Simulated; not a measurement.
# SbNi, PBE: a self-consistent calculation at fixed positions

Program: an electronic-structure code (development build), plane waves with its own PAW datasets. The system is an isolated atom, molecule or cluster in a periodic box.

## Input

Lengths are in Å, energies in eV and positions fractional. Keys for the starting density, mixing and convergence are left out.

```yaml
crystal:
  lattice:
    - [9.847281, 0.0, 0.0]
    - [0.0, 12.855864, 0.0]
    - [0.0, 0.0, 13.01515]
  atoms:
    - { symbol: Sb, position: [0.70739, 0.320522, 0.450611] }
    - { symbol: Ni, position: [0.797976, 0.231305, 0.627292] }
kpoints:
  mp_grid: { grid: [1, 1, 1], shift: [0.0, 0.0, 0.0] }
magnetization:
  spin_polarized: false
scf:
  occupations: { method: fermi_dirac }
  lower_state_search: "off"
hamiltonian:
  pseudopotentials: { kind: paw }
  xc: pbe
basis:
  ecutwfc: 420
```

## Result

- Free energy: -12318.5650 eV per cell, -6159.2825 eV per atom (its zero depends on the PAW datasets)
- Energy extrapolated to zero smearing: -12318.3865 eV per cell
- Valence electrons: 33
- k-points at the start of the run: 1
- Spin: not polarised

Electrons near each atom are the smooth valence density's integral over a sphere (radii in Å: Sb 1.40, Ni 1.38). The spheres may overlap, only waves up to 11 Å⁻¹ are summed, and the values aren't ionic charges.

| Atom | Electrons |
|---|---|
| Sb 1 | 12.83 |
| Ni 2 | 16.94 |

Long-wave Fourier components of the smooth valence density, as its integral over the cell times exp(-iG·r), in electrons:

| h k l | d, Å | Re | Im |
|---|---|---|---|
| 0 0 1 | 13.015 | -26.2 | 8.21 |
| 0 1 0 | 12.856 | -4.17 | -30.6 |
| 1 0 0 | 9.847 | 1.40 | 30.2 |
| 0 1 1 | 9.146 | 12.7 | 27.3 |
| 0 1 -1 | 9.146 | -4.18 | 20.9 |
| 1 0 1 | 7.853 | -7.81 | -19.3 |
| 1 0 -1 | 7.853 | 7.56 | -28.6 |
| 1 1 0 | 7.817 | 30.2 | -5.49 |
| 1 -1 0 | 7.817 | -26.0 | -1.99 |
| 1 1 1 | 6.702 | -22.4 | 12.2 |
| 1 1 -1 | 6.702 | -25.4 | -3.51 |
| 1 -1 1 | 6.702 | 12.9 | -4.59 |
| 1 -1 -1 | 6.702 | 27.7 | 11.4 |
| 0 0 2 | 6.508 | 10.3 | -9.25 |

This state isn't known to be the ground state.
